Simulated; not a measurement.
# Ir4Rb4, r2SCAN: a self-consistent calculation at fixed positions

Program: an electronic-structure code (development build), plane waves with its own PAW datasets. The cell is a known structure type with other elements put in, at an estimated volume. It was generated, and needn't be a real material.

## Input

Lengths are in Å, energies in eV and positions fractional. Keys for the starting density, mixing and convergence are left out.

```yaml
crystal:
  lattice:
    - [6.96335904, 0.0, 0.0]
    - [0.0, 4.03594888, 0.0]
    - [0.0, 0.0, 7.86640434]
  atoms:
    - { symbol: Ir, position: [0.50059, 0.7513, 0.20348] }
    - { symbol: Ir, position: [0.00059, 0.7487, 0.29652] }
    - { symbol: Ir, position: [0.49941, 0.2487, 0.79652] }
    - { symbol: Ir, position: [0.99941, 0.2513, 0.70348] }
    - { symbol: Rb, position: [0.3172, 0.245, 0.4377] }
    - { symbol: Rb, position: [0.8172, 0.255, 0.0623] }
    - { symbol: Rb, position: [0.6828, 0.755, 0.5623] }
    - { symbol: Rb, position: [0.1828, 0.745, 0.9377] }
kpoints:
  mp_grid: { grid: [3, 5, 3], shift: [0.0, 0.5, 0.5] }
magnetization:
  spin_polarized: false
scf:
  occupations: { method: fermi_dirac }
  lower_state_search: "off"
hamiltonian:
  pseudopotentials: { kind: paw }
  xc: r2scan
basis:
  ecutwfc: 500
```

## Result

- Free energy: -60888.9168 eV per cell, -7611.1146 eV per atom (its zero depends on the PAW datasets)
- Energy extrapolated to zero smearing: -60888.6157 eV per cell
- Valence electrons: 104
- k-points at the start of the run: 16
- Spin: not polarised

Electrons near each atom are the smooth valence density's integral over a sphere (radii in Å: Ir 1.40, Rb 1.40). The spheres may overlap, only waves up to 11 Å⁻¹ are summed, and the values aren't ionic charges.

| Atom | Electrons |
|---|---|
| Ir 1 | 15.64 |
| Ir 2 | 15.64 |
| Ir 3 | 15.64 |
| Ir 4 | 15.64 |
| Rb 5 | 7.60 |
| Rb 6 | 7.60 |
| Rb 7 | 7.60 |
| Rb 8 | 7.60 |

Long-wave Fourier components of the smooth valence density, as its integral over the cell times exp(-iG·r), in electrons:

| h k l | d, Å | Re | Im |
|---|---|---|---|
| 1 0 1 | 5.214 | -6.32 | 0.00 |
| 1 0 -1 | 5.214 | -6.32 | 0.00 |
| 0 0 2 | 3.933 | -25.8 | 0.00 |
| 0 1 1 | 3.591 | 36.4 | 0.00 |
| 0 1 -1 | 3.591 | -37.4 | 0.00 |
| 1 1 0 | 3.492 | -0.63 | 0.00 |
| 1 -1 0 | 3.492 | -0.63 | 0.00 |
| 2 0 0 | 3.482 | 32.6 | 0.00 |
| 1 0 2 | 3.425 | 12.5 | 0.00 |
| 1 0 -2 | 3.425 | -12.5 | 0.00 |
| 1 1 1 | 3.192 | 14.9 | 0.00 |
| 1 1 -1 | 3.192 | 15.3 | 0.00 |
| 1 -1 1 | 3.192 | -15.3 | 0.00 |
| 1 -1 -1 | 3.192 | -14.9 | 0.00 |

This state isn't known to be the ground state.
